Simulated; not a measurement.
# O7Be6Sr2, a composed functional: a self-consistent calculation at fixed positions

Program: an electronic-structure code (development build), plane waves with its own PAW datasets. The cell is a crystal's, with a point defect. It was generated, and needn't be a real material.

## Input

Lengths are in Å, energies in eV and positions fractional. Keys for the starting density, mixing and convergence are left out.

```yaml
crystal:
  lattice:
    - [4.673779, -0.019894, 0.121927]
    - [-2.354119, 4.186116, -0.019039]
    - [0.236899, 0.094059, 9.036917]
  atoms:
    - { symbol: O, position: [0.657271, 0.33744, 0.243976] }
    - { symbol: Be, position: [0.993334, 0.013036, 0.004314] }
    - { symbol: Be, position: [0.986086, 0.000319, 0.497175] }
    - { symbol: O, position: [0.663006, 0.009557, 0.998892] }
    - { symbol: O, position: [0.324929, 0.330587, 0.506815] }
    - { symbol: O, position: [0.994279, 0.672404, 0.003001] }
    - { symbol: O, position: [0.67629, 0.99332, 0.492311] }
    - { symbol: O, position: [0.337605, 0.345866, 0.004202] }
    - { symbol: O, position: [0.005508, 0.665561, 0.501202] }
    - { symbol: Sr, position: [0.32358, 0.646799, 0.249809] }
    - { symbol: Sr, position: [0.659626, 0.340346, 0.742251] }
    - { symbol: Be, position: [0.328274, 0.668598, 0.567109] }
    - { symbol: Be, position: [0.326101, 0.656882, 0.932408] }
    - { symbol: Be, position: [0.680772, 0.338364, 0.061817] }
    - { symbol: Be, position: [0.671927, 0.342304, 0.425221] }
kpoints:
  mp_grid: { grid: [5, 4, 2], shift: [0.5, 0.0, 0.0] }
magnetization:
  spin_polarized: false
scf:
  occupations: { method: fermi_dirac }
  lower_state_search: "off"
hamiltonian:
  pseudopotentials: { kind: paw }
  xc:
    exchange: { pbe: { weight: 1.0, kappa: 0.655, mu: 0.2288 } }
    correlation: pbe
basis:
  ecutwfc: 420
```

## Result

- Free energy: -11639.8863 eV per cell, -775.9924 eV per atom (its zero depends on the PAW datasets)
- Energy extrapolated to zero smearing: -11639.8857 eV per cell
- Valence electrons: 74
- k-points at the start of the run: 22
- Spin: not polarised

Electrons near each atom are the smooth valence density's integral over a sphere (radii in Å: O 0.95, Be 1.31, Sr 1.40). The spheres may overlap, only waves up to 11 Å⁻¹ are summed, and the values aren't ionic charges.

| Atom | Electrons |
|---|---|
| O 1 | 5.75 |
| Be 2 | 4.11 |
| Be 3 | 4.63 |
| O 4 | 5.84 |
| O 5 | 5.81 |
| O 6 | 5.83 |
| O 7 | 5.86 |
| O 8 | 5.82 |
| O 9 | 5.81 |
| Sr 10 | 8.04 |
| Sr 11 | 8.05 |
| Be 12 | 3.31 |
| Be 13 | 3.15 |
| Be 14 | 4.31 |
| Be 15 | 3.57 |

Long-wave Fourier components of the smooth valence density, as its integral over the cell times exp(-iG·r), in electrons:

| h k l | d, Å | Re | Im |
|---|---|---|---|
| 0 0 1 | 9.026 | -0.12 | -6.08 |
| 0 0 2 | 4.513 | 18.3 | -1.44 |
| 0 1 0 | 4.175 | -10.6 | -4.57 |
| 1 -1 0 | 4.091 | -7.72 | -4.09 |
| 1 0 0 | 4.059 | -8.82 | 4.11 |
| 0 1 1 | 3.820 | 3.82 | 2.60 |
| 1 0 1 | 3.782 | -4.87 | 2.49 |
| 1 -1 1 | 3.777 | 4.34 | 1.87 |
| 0 1 -1 | 3.760 | -4.24 | -2.99 |
| 1 -1 -1 | 3.677 | -4.87 | -2.93 |
| 1 0 -1 | 3.627 | 3.36 | -1.89 |
| 1 0 2 | 3.105 | 7.86 | -3.12 |
| 0 1 2 | 3.097 | 7.33 | 5.48 |
| 1 -1 2 | 3.087 | 5.52 | 4.22 |

This state isn't known to be the ground state.
